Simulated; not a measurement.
# AlF6Mg2, PBE: a self-consistent calculation at fixed positions

Program: an electronic-structure code (development build), plane waves with its own PAW datasets. The cell is a crystal's, with a point defect. It was generated, and needn't be a real material.

## Input

Lengths are in Å, energies in eV and positions fractional. Keys for the starting density, mixing and convergence are left out.

```yaml
crystal:
  lattice:
    - [5.351821, 0.024822, 0.011877]
    - [-2.654414, 4.608007, -0.012187]
    - [-0.00411, -3.086484, 4.628075]
  atoms:
    - { symbol: Al, position: [0.002833, 0.997557, 0.994665] }
    - { symbol: F, position: [0.233679, 0.902192, 0.758654] }
    - { symbol: F, position: [0.867184, 0.113626, 0.756102] }
    - { symbol: F, position: [0.66564, 0.535599, 0.764046] }
    - { symbol: F, position: [0.748656, 0.102261, 0.231335] }
    - { symbol: F, position: [0.131868, 0.88977, 0.250634] }
    - { symbol: F, position: [0.343938, 0.485624, 0.245142] }
    - { symbol: Mg, position: [0.48931, 0.979425, 0.490726] }
    - { symbol: Mg, position: [0.317529, 0.62311, 0.842582] }
kpoints:
  mp_grid: { grid: [4, 5, 4], shift: [0.0, 0.0, 0.5] }
magnetization:
  spin_polarized: false
scf:
  occupations: { method: fermi_dirac }
  lower_state_search: "off"
hamiltonian:
  pseudopotentials: { kind: paw }
  xc: pbe
basis:
  ecutwfc: 420
```

## Result

- Free energy: -9245.6476 eV per cell, -1027.2942 eV per atom (its zero depends on the PAW datasets)
- Energy extrapolated to zero smearing: -9245.6306 eV per cell
- Valence electrons: 65
- k-points at the start of the run: 40
- Spin: not polarised

Electrons near each atom are the smooth valence density's integral over a sphere (radii in Å: Al 1.40, F 0.96, Mg 1.40). The spheres may overlap, only waves up to 11 Å⁻¹ are summed, and the values aren't ionic charges.

| Atom | Electrons |
|---|---|
| Al 1 | 3.08 |
| F 2 | 6.78 |
| F 3 | 6.72 |
| F 4 | 6.75 |
| F 5 | 6.72 |
| F 6 | 6.71 |
| F 7 | 6.73 |
| Mg 8 | 9.42 |
| Mg 9 | 9.03 |

Long-wave Fourier components of the smooth valence density, as its integral over the cell times exp(-iG·r), in electrons:

| h k l | d, Å | Re | Im |
|---|---|---|---|
| 0 0 1 | 4.624 | -0.39 | 6.28 |
| 1 0 0 | 4.412 | -7.82 | -7.59 |
| 0 1 -1 | 4.387 | -3.91 | 6.78 |
| 1 -1 0 | 4.370 | -7.83 | 7.86 |
| 1 0 -1 | 3.858 | 7.88 | -1.27 |
| 1 -1 1 | 3.850 | 7.91 | 2.89 |
| 0 1 0 | 3.840 | 10.0 | 6.99 |
| 1 0 1 | 2.783 | 4.25 | -3.27 |
| 0 1 -2 | 2.777 | 8.34 | 2.86 |
| 1 -1 -1 | 2.765 | 4.85 | 4.12 |
| 1 1 -1 | 2.680 | -2.77 | -2.41 |
| 2 -1 0 | 2.676 | 0.48 | -1.66 |
| 1 -2 1 | 2.659 | 0.20 | 2.29 |
| 1 -1 2 | 2.383 | -10.5 | -3.74 |

This state isn't known to be the ground state.
